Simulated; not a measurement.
# Si8Cu8Pb4, r2SCAN: a self-consistent calculation at fixed positions

Program: an electronic-structure code (development build), plane waves with its own PAW datasets. The cell is a crystal's, with a point defect. It was generated, and needn't be a real material.

## Input

Lengths are in Å, energies in eV and positions fractional. Keys for the starting density, mixing and convergence are left out.

```yaml
crystal:
  lattice:
    - [-2.066635, 2.050294, 5.172197]
    - [8.377528, 0.039529, 0.028869]
    - [0.039529, 8.312637, -0.029061]
  atoms:
    - { symbol: Si, position: [0.738984, 0.155959, 0.301442] }
    - { symbol: Si, position: [0.8449, 0.750746, 0.290258] }
    - { symbol: Cu, position: [0.777032, 0.202995, 0.805773] }
    - { symbol: Si, position: [0.832533, 0.713135, 0.782768] }
    - { symbol: Si, position: [0.279066, 0.289424, 0.19831] }
    - { symbol: Si, position: [0.262053, 0.856036, 0.190176] }
    - { symbol: Si, position: [0.216698, 0.288047, 0.664847] }
    - { symbol: Si, position: [0.214344, 0.77323, 0.668116] }
    - { symbol: Pb, position: [0.046384, 0.04305, 0.986718] }
    - { symbol: Pb, position: [0.986692, 0.51708, 0.010921] }
    - { symbol: Pb, position: [0.969635, 0.982287, 0.4908] }
    - { symbol: Pb, position: [0.016778, 0.491866, 0.494223] }
    - { symbol: Cu, position: [0.502131, 0.129657, 0.611555] }
    - { symbol: Cu, position: [0.482322, 0.629341, 0.636016] }
    - { symbol: Cu, position: [0.517256, 0.097299, 0.132383] }
    - { symbol: Cu, position: [0.473665, 0.615829, 0.119533] }
    - { symbol: Cu, position: [0.513512, 0.364239, 0.85408] }
    - { symbol: Cu, position: [0.503114, 0.89014, 0.877815] }
    - { symbol: Si, position: [0.498563, 0.365037, 0.351202] }
    - { symbol: Cu, position: [0.452183, 0.876511, 0.378988] }
kpoints:
  mp_grid: { grid: [4, 3, 3], shift: [0.0, 0.5, 0.5] }
magnetization:
  spin_polarized: false
scf:
  occupations: { method: fermi_dirac }
  lower_state_search: "off"
hamiltonian:
  pseudopotentials: { kind: paw }
  xc: r2scan
basis:
  ecutwfc: 500
```

## Result

- Free energy: -105836.0133 eV per cell, -5291.8007 eV per atom (its zero depends on the PAW datasets)
- Energy extrapolated to zero smearing: -105835.8995 eV per cell
- Valence electrons: 240
- k-points at the start of the run: 19
- Spin: not polarised

Electrons near each atom are the smooth valence density's integral over a sphere (radii in Å: Si 1.40, Cu 1.40, Pb 1.40). The spheres may overlap, only waves up to 11 Å⁻¹ are summed, and the values aren't ionic charges.

| Atom | Electrons |
|---|---|
| Si 1 | 3.48 |
| Si 2 | 3.35 |
| Cu 3 | 18.69 |
| Si 4 | 3.49 |
| Si 5 | 3.57 |
| Si 6 | 4.10 |
| Si 7 | 3.33 |
| Si 8 | 3.76 |
| Pb 9 | 11.97 |
| Pb 10 | 11.90 |
| Pb 11 | 12.04 |
| Pb 12 | 11.97 |
| Cu 13 | 18.50 |
| Cu 14 | 18.49 |
| Cu 15 | 19.13 |
| Cu 16 | 18.32 |
| Cu 17 | 18.39 |
| Cu 18 | 18.39 |
| Si 19 | 3.47 |
| Cu 20 | 18.91 |

Long-wave Fourier components of the smooth valence density, as its integral over the cell times exp(-iG·r), in electrons:

| h k l | d, Å | Re | Im |
|---|---|---|---|
| 0 1 0 | 7.787 | 21.0 | -5.62 |
| 0 0 1 | 7.735 | 12.6 | 23.9 |
| 0 1 1 | 5.929 | 17.0 | -19.3 |
| 1 -1 0 | 5.315 | -35.4 | 14.6 |
| 1 0 1 | 5.298 | -27.0 | -0.74 |
| 1 0 0 | 5.186 | -72.7 | 6.38 |
| 0 1 -1 | 5.132 | -26.8 | -5.22 |
| 1 -1 1 | 5.089 | 3.04 | -3.11 |
| 1 -1 -1 | 3.904 | 1.37 | -3.13 |
| 1 1 1 | 3.903 | 0.12 | 20.9 |
| 0 2 0 | 3.893 | 18.8 | -24.6 |
| 1 -2 0 | 3.874 | 9.58 | -20.5 |
| 0 0 2 | 3.867 | 11.8 | -4.92 |
| 1 0 2 | 3.849 | 18.5 | 5.38 |

This state isn't known to be the ground state.
